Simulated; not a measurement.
# Fe9Ga3, a composed functional +U: a self-consistent calculation at fixed positions

Program: an electronic-structure code (development build), plane waves with its own PAW datasets. The cell is a slab in vacuum. It was generated, and needn't be a real material.

## Input

Lengths are in Å, energies in eV and positions fractional. Keys for the starting density, mixing and convergence are left out.

```yaml
crystal:
  lattice:
    - [3.774308, 0.0, 0.0]
    - [-0.04149, -3.728065, 0.0]
    - [0.0, 0.0, 26.6348779]
  atoms:
    - { symbol: Fe, position: [0.053844, 0.387706, 0.39097959] }
    - { symbol: Fe, position: [0.028764, 0.407945, 0.53356498] }
    - { symbol: Fe, position: [0.073371, 0.524689, 0.67132291] }
    - { symbol: Fe, position: [0.556301, 0.417886, 0.32015389] }
    - { symbol: Fe, position: [0.525391, 0.483062, 0.46064225] }
    - { symbol: Fe, position: [0.527901, 0.541822, 0.60752279] }
    - { symbol: Fe, position: [0.534233, 0.023327, 0.39867257] }
    - { symbol: Fe, position: [0.520155, 0.088187, 0.5316755] }
    - { symbol: Fe, position: [0.508059, 0.963211, 0.68086957] }
    - { symbol: Ga, position: [0.074129, 0.004341, 0.31913043] }
    - { symbol: Ga, position: [0.088215, 0.967282, 0.46295489] }
    - { symbol: Ga, position: [0.056564, 0.975396, 0.61701131] }
kpoints:
  mp_grid: { grid: [5, 5, 1], shift: [0.0, 0.0, 0.0] }
magnetization:
  spin_polarized: false
scf:
  occupations: { method: fermi_dirac, width: 0.091 }
  lower_state_search: "off"
hamiltonian:
  pseudopotentials: { kind: paw }
  xc: { exchange: rpw86, correlation: lyp }
  hubbard:
    projectors: all-electron-ortho-atomic
    sites: [{ species: Fe, l: d, u_eff: 2.98 }]
efield:
  axis: 3
  dipole_correction: true
  amplitude: -0.212
basis:
  ecutwfc: 420
```

## Result

- Free energy: -51961.6336 eV per cell, -4330.1361 eV per atom (its zero depends on the PAW datasets)
- Energy extrapolated to zero smearing: -51961.4404 eV per cell
- Valence electrons: 183
- k-points at the start of the run: 13
- Spin: not polarised

Electrons near each atom are the smooth valence density's integral over a sphere (radii in Å: Fe 1.40, Ga 1.40). The spheres may overlap, only waves up to 11 Å⁻¹ are summed, and the values aren't ionic charges.

| Atom | Electrons |
|---|---|
| Fe 1 | 15.88 |
| Fe 2 | 15.86 |
| Fe 3 | 15.81 |
| Fe 4 | 15.44 |
| Fe 5 | 15.86 |
| Fe 6 | 15.70 |
| Fe 7 | 15.92 |
| Fe 8 | 15.88 |
| Fe 9 | 15.52 |
| Ga 10 | 12.12 |
| Ga 11 | 12.43 |
| Ga 12 | 12.47 |

Eigenvalues of the Hubbard occupation matrices (for one spin):

- Fe 1 3d: 0.41 0.53 0.83 0.85 0.88
- Fe 2 3d: 0.56 0.59 0.70 0.76 0.89
- Fe 3 3d: 0.36 0.65 0.77 0.86 0.91
- Fe 4 3d: 0.16 0.66 0.79 0.93 0.94
- Fe 5 3d: 0.41 0.56 0.78 0.84 0.89
- Fe 6 3d: 0.37 0.43 0.85 0.90 0.92
- Fe 7 3d: 0.49 0.53 0.78 0.82 0.88
- Fe 8 3d: 0.40 0.62 0.78 0.82 0.87
- Fe 9 3d: 0.27 0.43 0.89 0.92 0.95

Long-wave Fourier components of the smooth valence density, as its integral over the cell times exp(-iG·r), in electrons:

| h k l | d, Å | Re | Im |
|---|---|---|---|
| 0 0 1 | 26.635 | -133 | 1.06 |
| 0 0 2 | 13.317 | 29.4 | -0.19 |
| 0 0 3 | 8.878 | 37.2 | -3.34 |
| 0 0 4 | 6.659 | -28.7 | 7.65 |
| 0 0 5 | 5.327 | -13.7 | -8.46 |
| 0 0 6 | 4.439 | 28.7 | 2.66 |
| 0 0 7 | 3.805 | -4.43 | 7.74 |
| 1 0 0 | 3.774 | -11.9 | -12.1 |
| 1 0 1 | 3.737 | 12.4 | 8.99 |
| 1 0 -1 | 3.737 | 5.12 | 7.75 |
| 0 1 0 | 3.728 | -3.25 | -20.0 |
| 0 1 1 | 3.692 | -13.5 | 16.8 |
| 0 1 -1 | 3.692 | 20.2 | 18.2 |
| 1 0 2 | 3.631 | -5.88 | -2.43 |

A later search on this cell and these settings reached a lower state, so the state above isn't the ground state.
